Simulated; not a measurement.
# PbTiO3, PBE: a self-consistent calculation at fixed positions

Program: an electronic-structure code (development build), plane waves with its own PAW datasets. The cell is a slab in vacuum. It was generated, and needn't be a real material.

## Input

Lengths are in Å, energies in eV and positions fractional. Keys for the starting density, mixing and convergence are left out.

```yaml
crystal:
  lattice:
    - [8.625587, 0.0, 0.0]
    - [-0.08287, 3.83462, 0.0]
    - [0.0, 0.0, 18.17613638]
  atoms:
    - { symbol: Pb, position: [0.93175, 0.981439, 0.46764614] }
    - { symbol: Ti, position: [0.246015, 0.488069, 0.52248335], spin: 1.0 }
    - { symbol: O, position: [0.752959, 0.502156, 0.53071734] }
    - { symbol: O, position: [0.236358, 0.985282, 0.53235386] }
    - { symbol: O, position: [0.44494, 0.485362, 0.48027007] }
kpoints:
  mp_grid: { grid: [2, 5, 1], shift: [0.0, 0.5, 0.0] }
magnetization:
  spin_polarized: true
scf:
  occupations: { method: fermi_dirac }
hamiltonian:
  pseudopotentials: { kind: paw }
  xc: pbe
efield:
  axis: 3
  dipole_correction: true
  amplitude: -0.015
basis:
  ecutwfc: 420
```

## Result

- Free energy: -16104.1954 eV per cell, -3220.8391 eV per atom (its zero depends on the PAW datasets)
- Energy extrapolated to zero smearing: -16104.1659 eV per cell
- Valence electrons: 44
- k-points at the start of the run: 6
- Spin: collinear
- Total spin moment of the cell: about 0.1 μB

Electrons near each atom are the smooth valence density's integral over a sphere (radii in Å: Pb 1.40, Ti 1.40, O 0.95). The spheres may overlap, only waves up to 11 Å⁻¹ are summed, and the values aren't ionic charges. The spin moments are the program's own, from other spheres that don't overlap.

| Atom | Electrons | Spin moment, μB |
|---|---|---|
| Pb 1 | 11.75 | -0.03 |
| Ti 2 | 11.31 | -0.02 |
| O 3 | 5.23 | 0.28 |
| O 4 | 5.64 | -0.01 |
| O 5 | 5.40 | 0.01 |

Long-wave Fourier components of the smooth valence density, as its integral over the cell times exp(-iG·r), in electrons:

| h k l | d, Å | Re | Im |
|---|---|---|---|
| 0 0 1 | 18.176 | -42.7 | 0.54 |
| 0 0 2 | 9.088 | 39.0 | -1.15 |
| 1 0 0 | 8.624 | 6.57 | -7.47 |
| 1 0 1 | 7.791 | -3.98 | 6.04 |
| 1 0 -1 | 7.791 | -8.42 | 8.73 |
| 1 0 2 | 6.256 | 1.00 | -4.68 |
| 1 0 -2 | 6.256 | 9.39 | -9.59 |
| 0 0 3 | 6.059 | -33.6 | 1.83 |
| 1 0 3 | 4.957 | 2.00 | 3.55 |
| 1 0 -3 | 4.957 | -9.53 | 9.89 |
| 0 0 4 | 4.544 | 27.1 | -2.52 |
| 2 0 0 | 4.312 | -8.69 | 9.71 |
| 2 0 1 | 4.195 | 10.7 | -14.5 |
| 2 0 -1 | 4.195 | 6.39 | -4.31 |

This state isn't known to be the ground state.
